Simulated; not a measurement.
# Hf2Si2S2, a composed functional: a self-consistent calculation at fixed positions

Program: an electronic-structure code (development build), plane waves with its own PAW datasets. The cell is a known structure type with other elements put in, at an estimated volume. It was generated, and needn't be a real material.

## Input

Lengths are in Å, energies in eV and positions fractional. Keys for the starting density, mixing and convergence are left out.

```yaml
crystal:
  lattice:
    - [3.571915, 0.0, 0.0]
    - [0.0, 3.571915, 0.0]
    - [0.0, 0.0, 8.186868]
  atoms:
    - { symbol: Hf, position: [0.0, 0.5, 0.259] }
    - { symbol: Hf, position: [0.5, 0.0, 0.741] }
    - { symbol: Si, position: [0.0, 0.0, 0.0] }
    - { symbol: Si, position: [0.5, 0.5, 0.0] }
    - { symbol: S, position: [0.0, 0.5, 0.615] }
    - { symbol: S, position: [0.5, 0.0, 0.385] }
kpoints:
  mp_grid: { grid: [3, 3, 1], shift: [0, 0, 0] }
magnetization:
  spin_polarized: false
scf:
  occupations: { method: fermi_dirac, width: 0.0548 }
hamiltonian:
  pseudopotentials: { kind: paw }
  xc:
    exchange: pbe
    correlation: pbe
    exx: { coeff: 0.226, omega: 0.234 }
basis:
  ecutwfc: 420
```

## Result

The hybrid ran on the mesh above. Its free energy and density were then corrected to a 5×5×3 mesh, by adding the change that a PBE run showed between the two meshes.

- Free energy: -34527.7605 eV per cell, -5754.6267 eV per atom (its zero depends on the PAW datasets)
- Valence electrons: 72
- k-points at the start of the run: 3
- Spin: not polarised

Electrons near each atom are the smooth valence density's integral over a sphere (radii in Å: Hf 1.40, Si 1.40, S 1.32). The spheres may overlap, only waves up to 11 Å⁻¹ are summed, and the values aren't ionic charges.

| Atom | Electrons |
|---|---|
| Hf 1 | 23.90 |
| Hf 2 | 23.90 |
| Si 3 | 3.66 |
| Si 4 | 3.66 |
| S 5 | 5.42 |
| S 6 | 5.42 |

Long-wave Fourier components of the smooth valence density, as its integral over the cell times exp(-iG·r), in electrons:

| h k l | d, Å | Re | Im |
|---|---|---|---|
| 0 0 1 | 8.187 | -3.99 | 0.00 |
| 0 0 2 | 4.093 | -35.5 | 0.00 |
| 0 1 1 | 3.274 | 0.00 | 32.5 |
| 0 1 -1 | 3.274 | 0.00 | -32.5 |
| 1 0 1 | 3.274 | 0.00 | -32.5 |
| 1 0 -1 | 3.274 | 0.00 | 32.5 |
| 0 0 3 | 2.729 | 9.20 | 0.00 |
| 0 1 2 | 2.691 | 0.00 | 0.74 |
| 0 1 -2 | 2.691 | 0.00 | -0.74 |
| 1 0 2 | 2.691 | 0.00 | -0.74 |
| 1 0 -2 | 2.691 | 0.00 | 0.74 |
| 1 1 0 | 2.526 | -33.0 | 0.00 |
| 1 -1 0 | 2.526 | -33.0 | 0.00 |
| 1 1 1 | 2.413 | 4.99 | 0.00 |

This state isn't known to be the ground state.
